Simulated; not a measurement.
# Cs4Sn2C4, PBE: a self-consistent calculation at fixed positions

Program: an electronic-structure code (development build), plane waves with its own PAW datasets. The cell is a known structure type with other elements put in, at an estimated volume. It was generated, and needn't be a real material.

## Input

Lengths are in Å, energies in eV and positions fractional. Keys for the starting density, mixing and convergence are left out.

```yaml
crystal:
  lattice:
    - [0.0, 0.0, 6.555134]
    - [6.909147, -3.64525, 3.277567]
    - [6.909147, 3.64525, -3.277567]
  atoms:
    - { symbol: Cs, position: [0.34, 0.0129, 0.6929] }
    - { symbol: Cs, position: [0.66, 0.9871, 0.3071] }
    - { symbol: Cs, position: [0.16, 0.6929, 0.0129] }
    - { symbol: Cs, position: [0.84, 0.3071, 0.9871] }
    - { symbol: Sn, position: [0.25, 0.5, 0.5] }
    - { symbol: Sn, position: [0.75, 0.5, 0.5] }
    - { symbol: C, position: [0.3252, 0.773, 0.4234] }
    - { symbol: C, position: [0.6748, 0.227, 0.5766] }
    - { symbol: C, position: [0.1748, 0.4234, 0.773] }
    - { symbol: C, position: [0.8252, 0.5766, 0.227] }
kpoints:
  mp_grid: { grid: [4, 3, 3], shift: [0.5, 0.5, 0.5] }
magnetization:
  spin_polarized: false
scf:
  occupations: { method: gaussian, width: 0.01 }
  lower_state_search: "off"
hamiltonian:
  pseudopotentials: { kind: paw }
  xc: pbe
basis:
  ecutwfc: 420
```

## Result

- Free energy: -35721.3903 eV per cell, -3572.1390 eV per atom (its zero depends on the PAW datasets)
- Energy extrapolated to zero smearing: -35721.3896 eV per cell
- Valence electrons: 80
- k-points at the start of the run: 12
- Spin: not polarised

Electrons near each atom are the smooth valence density's integral over a sphere (radii in Å: Cs 1.40, Sn 1.40, C 1.06). The spheres may overlap, only waves up to 11 Å⁻¹ are summed, and the values aren't ionic charges.

| Atom | Electrons |
|---|---|
| Cs 1 | 6.69 |
| Cs 2 | 6.69 |
| Cs 3 | 6.69 |
| Cs 4 | 6.69 |
| Sn 5 | 12.20 |
| Sn 6 | 12.20 |
| C 7 | 3.22 |
| C 8 | 3.22 |
| C 9 | 3.22 |
| C 10 | 3.22 |

Long-wave Fourier components of the smooth valence density, as its integral over the cell times exp(-iG·r), in electrons:

| h k l | d, Å | Re | Im |
|---|---|---|---|
| 0 1 1 | 6.909 | 22.0 | 0.00 |
| 0 0 1 | 6.448 | -21.0 | 0.00 |
| 0 1 0 | 6.448 | -21.0 | 0.00 |
| 1 0 -2 | 3.983 | 4.72 | 0.00 |
| 1 1 1 | 3.983 | 4.71 | 0.00 |
| 1 2 0 | 3.983 | -4.72 | 0.00 |
| 1 -1 -1 | 3.983 | -4.71 | 0.00 |
| 0 1 2 | 3.894 | -27.1 | 0.00 |
| 0 2 1 | 3.894 | -27.1 | 0.00 |
| 0 1 -1 | 3.645 | 4.85 | 0.00 |
| 0 2 2 | 3.455 | -3.54 | 0.00 |
| 2 1 -1 | 3.278 | 7.00 | 0.00 |
| 0 0 2 | 3.224 | 16.8 | 0.00 |
| 0 2 0 | 3.224 | 16.8 | 0.00 |

This state isn't known to be the ground state.
